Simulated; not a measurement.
# Ir2GdSi2, PBE +U: a self-consistent calculation at fixed positions

Program: an electronic-structure code (development build), plane waves with its own PAW datasets. The cell is a known structure type with other elements put in, then strained and with its atoms displaced. It was generated, and needn't be a real material.

## Input

Lengths are in Å, energies in eV and positions fractional. Keys for the starting density, mixing and convergence are left out.

```yaml
crystal:
  lattice:
    - [0.002896, 4.260752, -0.003583]
    - [4.253532, 0.002896, -0.011361]
    - [2.141881, 2.136134, -5.136118]
  atoms:
    - { symbol: Ir, position: [0.766231, 0.285131, 0.542268], spin: 1, spin_axis: [1.0, 0.0, 0.0] }
    - { symbol: Ir, position: [0.20572, 0.708545, 0.501628], spin: 1, spin_axis: [-0.5, 0.86602, 0.0] }
    - { symbol: Gd, position: [0.044929, 0.03745, 0.968752], spin: 7, spin_axis: [-0.49999, -0.86603, 0.0] }
    - { symbol: Si, position: [0.40637, 0.372682, 0.210282] }
    - { symbol: Si, position: [0.568701, 0.540297, 0.829799] }
kpoints:
  mp_grid: { grid: [5, 5, 4], shift: [0.5, 0.5, 0.0] }
magnetization:
  noncollinear: true
  spin_orbit: false
scf:
  occupations: { method: fermi_dirac, width: 0.11 }
hamiltonian:
  pseudopotentials: { kind: paw }
  xc: pbe
  hubbard:
    projectors: all-electron-ortho-atomic
    sites:
      - { species: Gd, l: f, u_eff: 6.28 }
      - { species: Ir, l: d, u_eff: 3.41 }
basis:
  ecutwfc: 420
```

## Result

- Free energy: -34470.3453 eV per cell, -6894.0691 eV per atom (its zero depends on the PAW datasets)
- Energy extrapolated to zero smearing: -34470.2807 eV per cell
- Valence electrons: 60
- k-points at the start of the run: 100
- Spin: spinor wavefunctions
- Total spin moment of the cell: about (-3.6, -6.2, 0.0) μB

Electrons near each atom are the smooth valence density's integral over a sphere (radii in Å: Ir 1.40, Gd 1.40, Si 1.40). The spheres may overlap, only waves up to 11 Å⁻¹ are summed, and the values aren't ionic charges. The spin moments are the program's own, under a smooth weight round each atom that overlaps its neighbours', so an atom can show some of a neighbour's spin and they needn't add up to the total.

| Atom | Electrons | Spin moment (x, y, z), μB |
|---|---|---|
| Ir 1 | 16.13 | -0.01, -0.01, 0.00 |
| Ir 2 | 16.02 | -0.01, -0.02, 0.00 |
| Gd 3 | 15.66 | -3.38, -5.85, 0.00 |
| Si 4 | 3.76 | 0.00, 0.00, 0.00 |
| Si 5 | 4.07 | 0.00, 0.00, 0.00 |

Eigenvalues of the Hubbard occupation matrices (spin and orbital together):

- Ir 1 5d: 0.72 0.72 0.81 0.81 0.81 0.83 0.86 0.87 0.88 0.88
- Ir 2 5d: 0.71 0.72 0.80 0.82 0.83 0.84 0.85 0.85 0.88 0.88
- Gd 3 4f: 0.00 0.00 0.00 0.00 0.00 0.01 0.01 1.00 1.00 1.00 1.00 1.00 1.00 1.00

Long-wave Fourier components of the smooth valence density, as its integral over the cell times exp(-iG·r), in electrons:

| h k l | d, Å | Re | Im |
|---|---|---|---|
| 0 0 1 | 5.129 | -11.6 | 6.44 |
| 1 0 1 | 3.937 | 1.80 | -0.57 |
| 0 1 1 | 3.937 | 18.5 | -2.04 |
| 1 0 0 | 3.932 | 13.4 | -3.37 |
| 0 1 0 | 3.922 | 3.14 | -3.98 |
| 1 1 1 | 3.012 | -5.08 | -2.24 |
| 1 -1 0 | 3.008 | -7.50 | -2.31 |
| 0 1 2 | 2.672 | 1.26 | 3.64 |
| 1 0 2 | 2.669 | 17.0 | -0.47 |
| 1 0 -1 | 2.664 | 7.22 | -4.52 |
| 0 1 -1 | 2.658 | 10.3 | -3.54 |
| 1 1 2 | 2.603 | 22.2 | -3.33 |
| 1 -1 -1 | 2.598 | 25.6 | 1.24 |
| 1 -1 1 | 2.592 | 26.3 | -0.01 |

This state isn't known to be the ground state.
